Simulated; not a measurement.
# Rh2SmGe2, PBE: a self-consistent calculation at fixed positions

Program: an electronic-structure code (development build), plane waves with its own PAW datasets. The cell is strained, with displaced atoms. It was generated, and needn't be a real material.

## Input

Lengths are in Å, energies in eV and positions fractional. Keys for the starting density, mixing and convergence are left out.

```yaml
crystal:
  lattice:
    - [0.004192, 4.090064, 0.009045]
    - [4.103562, 0.004192, -0.010949]
    - [2.067553, 2.03583, -5.125383]
  atoms:
    - { symbol: Rh, position: [0.748545, 0.26423, 0.498679] }
    - { symbol: Rh, position: [0.255463, 0.766492, 0.49633] }
    - { symbol: Sm, position: [0.015911, 0.997667, 0.007672] }
    - { symbol: Ge, position: [0.367502, 0.372443, 0.267002] }
    - { symbol: Ge, position: [0.606549, 0.621954, 0.779966] }
kpoints:
  mp_grid: { grid: [5, 5, 4], shift: [0.5, 0.5, 0.0] }
magnetization:
  spin_polarized: false
scf:
  occupations: { method: fermi_dirac }
  lower_state_search: "off"
hamiltonian:
  pseudopotentials: { kind: paw }
  xc: pbe
basis:
  ecutwfc: 420
```

## Result

- Free energy: -29639.8780 eV per cell, -5927.9756 eV per atom (its zero depends on the PAW datasets)
- Energy extrapolated to zero smearing: -29639.4651 eV per cell
- Valence electrons: 78
- k-points at the start of the run: 51
- Spin: not polarised

Electrons near each atom are the smooth valence density's integral over a sphere (radii in Å: Rh 1.40, Sm 1.40, Ge 1.40). The spheres may overlap, only waves up to 11 Å⁻¹ are summed, and the values aren't ionic charges.

| Atom | Electrons |
|---|---|
| Rh 1 | 16.51 |
| Rh 2 | 16.51 |
| Sm 3 | 13.76 |
| Ge 4 | 13.66 |
| Ge 5 | 13.34 |

Long-wave Fourier components of the smooth valence density, as its integral over the cell times exp(-iG·r), in electrons:

| h k l | d, Å | Re | Im |
|---|---|---|---|
| 0 0 1 | 5.124 | -15.3 | -1.21 |
| 0 1 1 | 3.817 | -5.28 | 1.72 |
| 1 0 0 | 3.804 | -5.91 | -2.36 |
| 0 1 0 | 3.803 | -4.67 | -0.12 |
| 1 0 1 | 3.793 | -4.65 | -0.56 |
| 1 1 1 | 2.900 | 6.45 | -0.08 |
| 1 -1 0 | 2.894 | 6.42 | -1.50 |
| 0 1 2 | 2.632 | 18.5 | -3.77 |
| 1 0 -1 | 2.628 | 19.4 | 2.23 |
| 0 1 -1 | 2.619 | 19.0 | 2.48 |
| 1 0 2 | 2.616 | 18.9 | -4.00 |
| 0 0 2 | 2.562 | 8.74 | 5.03 |
| 1 -1 -1 | 2.527 | 26.4 | 1.03 |
| 1 1 2 | 2.524 | 25.8 | -2.85 |

This state isn't known to be the ground state.
